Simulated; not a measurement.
# PtGeHf, a composed functional: a self-consistent calculation at fixed positions

Program: an electronic-structure code (development build), plane waves with its own PAW datasets. The cell is a known structure type with other elements put in, at an estimated volume. It was generated, and needn't be a real material.

## Input

Lengths are in Å, energies in eV and positions fractional. Keys for the starting density, mixing and convergence are left out.

```yaml
crystal:
  lattice:
    - [0.0, 3.008176, 3.008176]
    - [3.008176, 0.0, 3.008176]
    - [3.008176, 3.008176, 0.0]
  atoms:
    - { symbol: Pt, position: [0.5, 0.5, 0.5] }
    - { symbol: Ge, position: [0.0, 0.0, 0.0] }
    - { symbol: Hf, position: [0.25, 0.25, 0.25] }
kpoints:
  mp_grid: { grid: [5, 5, 5], shift: [0.0, 0.0, 0.0] }
magnetization:
  spin_polarized: false
scf:
  occupations: { method: fermi_dirac }
  lower_state_search: "off"
hamiltonian:
  pseudopotentials: { kind: paw }
  xc: { exchange: r2scan, correlation: pbesol }
basis:
  ecutwfc: 500
```

## Result

- Free energy: -32604.4940 eV per cell, -10868.1647 eV per atom (its zero depends on the PAW datasets)
- Energy extrapolated to zero smearing: -32604.4755 eV per cell
- Valence electrons: 58
- k-points at the start of the run: 10
- Spin: not polarised

Electrons near each atom are the smooth valence density's integral over a sphere (radii in Å: Pt 1.40, Ge 1.40, Hf 1.40). The spheres may overlap, only waves up to 11 Å⁻¹ are summed, and the values aren't ionic charges.

| Atom | Electrons |
|---|---|
| Pt 1 | 17.26 |
| Ge 2 | 13.32 |
| Hf 3 | 24.49 |

Long-wave Fourier components of the smooth valence density, as the integral over the cell of the density times exp(-iG·r), in electrons:

| h k l | d, Å | Re | Im |
|---|---|---|---|
| 0 0 1 | 3.474 | -1.80 | -19.0 |
| 0 1 0 | 3.474 | -1.80 | -19.0 |
| 1 0 0 | 3.474 | -1.80 | -19.0 |
| 1 1 1 | 3.474 | -1.80 | 19.0 |
| 0 1 1 | 3.008 | 3.19 | 0.00 |
| 1 0 1 | 3.008 | 3.19 | 0.00 |
| 1 1 0 | 3.008 | 3.19 | 0.00 |
| 0 1 -1 | 2.127 | 27.8 | 0.00 |
| 1 0 -1 | 2.127 | 27.8 | 0.00 |
| 1 1 2 | 2.127 | 27.8 | 0.00 |
| 1 2 1 | 2.127 | 27.8 | 0.00 |
| 1 -1 0 | 2.127 | 27.8 | 0.00 |
| 2 1 1 | 2.127 | 27.8 | 0.00 |
| 0 1 2 | 1.814 | 1.41 | 10.7 |

This state isn't known to be the ground state.
